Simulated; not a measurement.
# NaCrN2, r2SCAN with spin-orbit coupling: a self-consistent calculation at fixed positions

Program: an electronic-structure code (development build), plane waves with its own PAW datasets. The cell is a known structure type with other elements put in, at an estimated volume. It was generated, and needn't be a real material.

## Input

Lengths are in Å, energies in eV and positions fractional. Keys for the starting density, mixing and convergence are left out.

```yaml
crystal:
  lattice:
    - [1.420503, 2.460382, 0.0]
    - [-1.420503, 2.460382, 0.0]
    - [0.0, -1.640255, 5.243508]
  atoms:
    - { symbol: Na, position: [0.0, 0.0, 0.0] }
    - { symbol: Cr, position: [0.5, 0.5, 0.5], spin: 3, spin_axis: [0.5, 0.86603, 0.0] }
    - { symbol: "N", position: [0.228, 0.228, 0.684] }
    - { symbol: "N", position: [0.772, 0.772, 0.316] }
kpoints:
  mp_grid: { grid: [7, 7, 4], shift: [0.5, 0.5, 0.0] }
magnetization:
  noncollinear: true
  spin_orbit: true
scf:
  occupations: { method: fermi_dirac }
hamiltonian:
  pseudopotentials: { kind: paw_fr }
  xc: r2scan
basis:
  ecutwfc: 500
```

## Result

- Free energy: -5640.7500 eV per cell, -1410.1875 eV per atom (its zero depends on the PAW datasets)
- Energy extrapolated to zero smearing: -5640.7232 eV per cell
- Valence electrons: 33
- k-points at the start of the run: 99
- Spin: spinor wavefunctions
- Total spin moment of the cell: about (0.5, 0.9, 0.0) μB

Electrons near each atom are the smooth valence density's integral over a sphere (radii in Å: Na 1.40, Cr 1.40, N 1.02). The spheres may overlap, only waves up to 11 Å⁻¹ are summed, and the values aren't ionic charges. The spin moments are the program's own, under a smooth weight round each atom that overlaps its neighbours', so an atom can show some of a neighbour's spin and they needn't add up to the total.

| Atom | Electrons | Spin moment (x, y, z), μB |
|---|---|---|
| Na 1 | 8.75 | -0.01, -0.01, 0.00 |
| Cr 2 | 15.16 | 0.65, 1.12, 0.00 |
| N 3 | 5.06 | 0.00, 0.01, 0.00 |
| N 4 | 5.06 | 0.00, 0.01, 0.00 |

Long-wave Fourier components of the smooth valence density, as its integral over the cell times exp(-iG·r), in electrons:

| h k l | d, Å | Re | Im |
|---|---|---|---|
| 0 0 1 | 5.244 | -7.59 | 0.00 |
| 0 0 2 | 2.622 | 10.5 | 0.00 |
| 0 1 0 | 2.431 | -1.10 | 0.00 |
| 1 0 0 | 2.431 | -1.10 | 0.00 |
| 1 1 -1 | 2.431 | -1.10 | 0.00 |
| 0 1 -1 | 2.348 | 8.44 | 0.00 |
| 1 0 -1 | 2.348 | 8.44 | 0.00 |
| 1 1 0 | 2.348 | 8.43 | 0.00 |
| 0 1 1 | 2.086 | 16.2 | 0.00 |
| 1 0 1 | 2.086 | 16.2 | 0.00 |
| 1 1 -2 | 2.086 | 16.2 | 0.00 |
| 0 1 -2 | 1.938 | 1.39 | 0.00 |
| 1 0 -2 | 1.938 | 1.39 | 0.00 |
| 1 1 1 | 1.938 | 1.39 | 0.00 |

This state isn't known to be the ground state.
